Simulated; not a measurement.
# SnCl2N2H4, r2SCAN: a self-consistent calculation at fixed positions

Program: an electronic-structure code (development build), plane waves with its own PAW datasets. The cell is a known structure type with other elements put in, at an estimated volume, with no exact symmetry. It was generated, and needn't be a real material.

## Input

Lengths are in Å, energies in eV and positions fractional. Keys for the starting density, mixing and convergence are left out.

```yaml
crystal:
  lattice:
    - [-0.03004429, 3.77500437, 0.03057398]
    - [6.13268794, -1.93694726, -0.07904116]
    - [1.61991702, -0.0582918, -5.38038123]
  atoms:
    - { symbol: Sn, position: [0.985353, 0.997646, 0.00275] }
    - { symbol: Cl, position: [0.884332, 0.764665, 0.750686] }
    - { symbol: Cl, position: [0.129806, 0.243808, 0.242908] }
    - { symbol: "N", position: [0.590781, 0.21932, 0.757073] }
    - { symbol: "N", position: [0.371077, 0.763938, 0.232161] }
    - { symbol: H, position: [0.60108, 0.2057, 0.567276] }
    - { symbol: H, position: [0.407821, 0.795108, 0.417189] }
    - { symbol: H, position: [0.696185, 0.398234, 0.764889] }
    - { symbol: H, position: [0.307254, 0.593993, 0.218528] }
kpoints:
  mp_grid: { grid: [5, 3, 4], shift: [0.5, 0.5, 0.5] }
magnetization:
  spin_polarized: false
scf:
  occupations: { method: fermi_dirac, width: 0.0546 }
  lower_state_search: "off"
hamiltonian:
  pseudopotentials: { kind: paw }
  xc: r2scan
basis:
  ecutwfc: 500
```

## Result

- Free energy: -9042.5298 eV per cell, -1004.7255 eV per atom (its zero depends on the PAW datasets)
- Energy extrapolated to zero smearing: -9042.5298 eV per cell
- Valence electrons: 42
- k-points at the start of the run: 30
- Spin: not polarised

Electrons near each atom are the smooth valence density's integral over a sphere (radii in Å: Sn 1.40, Cl 1.28, N 1.02, H 0.66). The spheres may overlap, only waves up to 11 Å⁻¹ are summed, and the values aren't ionic charges.

| Atom | Electrons |
|---|---|
| Sn 1 | 12.12 |
| Cl 2 | 6.30 |
| Cl 3 | 6.29 |
| N 4 | 5.02 |
| N 5 | 5.04 |
| H 6 | 0.82 |
| H 7 | 0.79 |
| H 8 | 0.80 |
| H 9 | 0.86 |

Long-wave Fourier components of the smooth valence density, as its integral over the cell times exp(-iG·r), in electrons:

| h k l | d, Å | Re | Im |
|---|---|---|---|
| 0 1 0 | 5.839 | 12.8 | 0.19 |
| 0 0 1 | 5.363 | 11.1 | -0.18 |
| 0 1 1 | 4.711 | 9.70 | 0.87 |
| 1 -1 0 | 3.603 | 8.55 | 0.24 |
| 1 0 0 | 3.580 | 7.90 | -0.11 |
| 0 1 -1 | 3.468 | 8.12 | -0.17 |
| 1 -1 -1 | 3.151 | -2.45 | 0.85 |
| 1 0 1 | 3.088 | -2.14 | -0.05 |
| 0 2 1 | 2.962 | 8.29 | 0.31 |
| 0 2 0 | 2.920 | -5.90 | -0.07 |
| 1 0 -1 | 2.879 | 18.1 | 0.76 |
| 1 -1 1 | 2.852 | 18.1 | 0.94 |
| 0 1 2 | 2.770 | 7.09 | -0.10 |
| 1 -2 0 | 2.724 | 8.44 | 0.44 |

This state isn't known to be the ground state.
